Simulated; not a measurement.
# Sn2Se2Co3, r2SCAN: a self-consistent calculation at fixed positions

Program: an electronic-structure code (development build), plane waves with its own PAW datasets. The cell is a known structure type with other elements put in, at an estimated volume. It was generated, and needn't be a real material.

## Input

Lengths are in Å, energies in eV and positions fractional. Keys for the starting density, mixing and convergence are left out.

```yaml
crystal:
  lattice:
    - [5.544073, 0.0, 0.0]
    - [2.714862, 4.833869, 0.0]
    - [2.714862, 1.588976, 4.565242]
  atoms:
    - { symbol: Sn, position: [0.5, 0.5, 0.5] }
    - { symbol: Se, position: [0.215, 0.215, 0.215] }
    - { symbol: Se, position: [0.785, 0.785, 0.785] }
    - { symbol: Sn, position: [0.0, 0.0, 0.0] }
    - { symbol: Co, position: [0.0, 0.5, 0.5] }
    - { symbol: Co, position: [0.5, 0.0, 0.5] }
    - { symbol: Co, position: [0.5, 0.5, 0.0] }
kpoints:
  mp_grid: { grid: [4, 4, 4], shift: [0.5, 0.5, 0.5] }
magnetization:
  spin_polarized: false
scf:
  occupations: { method: fermi_dirac }
  lower_state_search: "off"
hamiltonian:
  pseudopotentials: { kind: paw }
  xc: r2scan
basis:
  ecutwfc: 500
```

## Result

- Free energy: -38428.7085 eV per cell, -5489.8155 eV per atom (its zero depends on the PAW datasets)
- Energy extrapolated to zero smearing: -38428.6221 eV per cell
- Valence electrons: 111
- k-points at the start of the run: 10
- Spin: not polarised

Electrons near each atom are the smooth valence density's integral over a sphere (radii in Å: Sn 1.40, Se 1.40, Co 1.39). The spheres may overlap, only waves up to 11 Å⁻¹ are summed, and the values aren't ionic charges.

| Atom | Electrons |
|---|---|
| Sn 1 | 12.16 |
| Se 2 | 15.28 |
| Se 3 | 15.28 |
| Sn 4 | 12.14 |
| Co 5 | 16.84 |
| Co 6 | 16.84 |
| Co 7 | 16.84 |

Long-wave Fourier components of the smooth valence density, as its integral over the cell times exp(-iG·r), in electrons:

| h k l | d, Å | Re | Im |
|---|---|---|---|
| 0 0 1 | 4.565 | -9.00 | 0.00 |
| 0 1 0 | 4.565 | -9.00 | 0.00 |
| 1 0 0 | 4.565 | -9.00 | 0.00 |
| 1 1 1 | 4.503 | 28.1 | 0.00 |
| 0 1 1 | 3.940 | -17.1 | 0.00 |
| 1 1 0 | 3.940 | -17.1 | 0.00 |
| 1 0 1 | 3.940 | -17.1 | 0.00 |
| 0 1 -1 | 2.800 | 23.8 | 0.00 |
| 1 0 -1 | 2.800 | 23.8 | 0.00 |
| 1 -1 0 | 2.800 | 23.8 | 0.00 |
| 1 1 2 | 2.772 | 16.1 | 0.00 |
| 1 2 1 | 2.772 | 16.1 | 0.00 |
| 2 1 1 | 2.772 | 16.1 | 0.00 |
| 1 1 -1 | 2.387 | 37.0 | 0.00 |

This state isn't known to be the ground state.
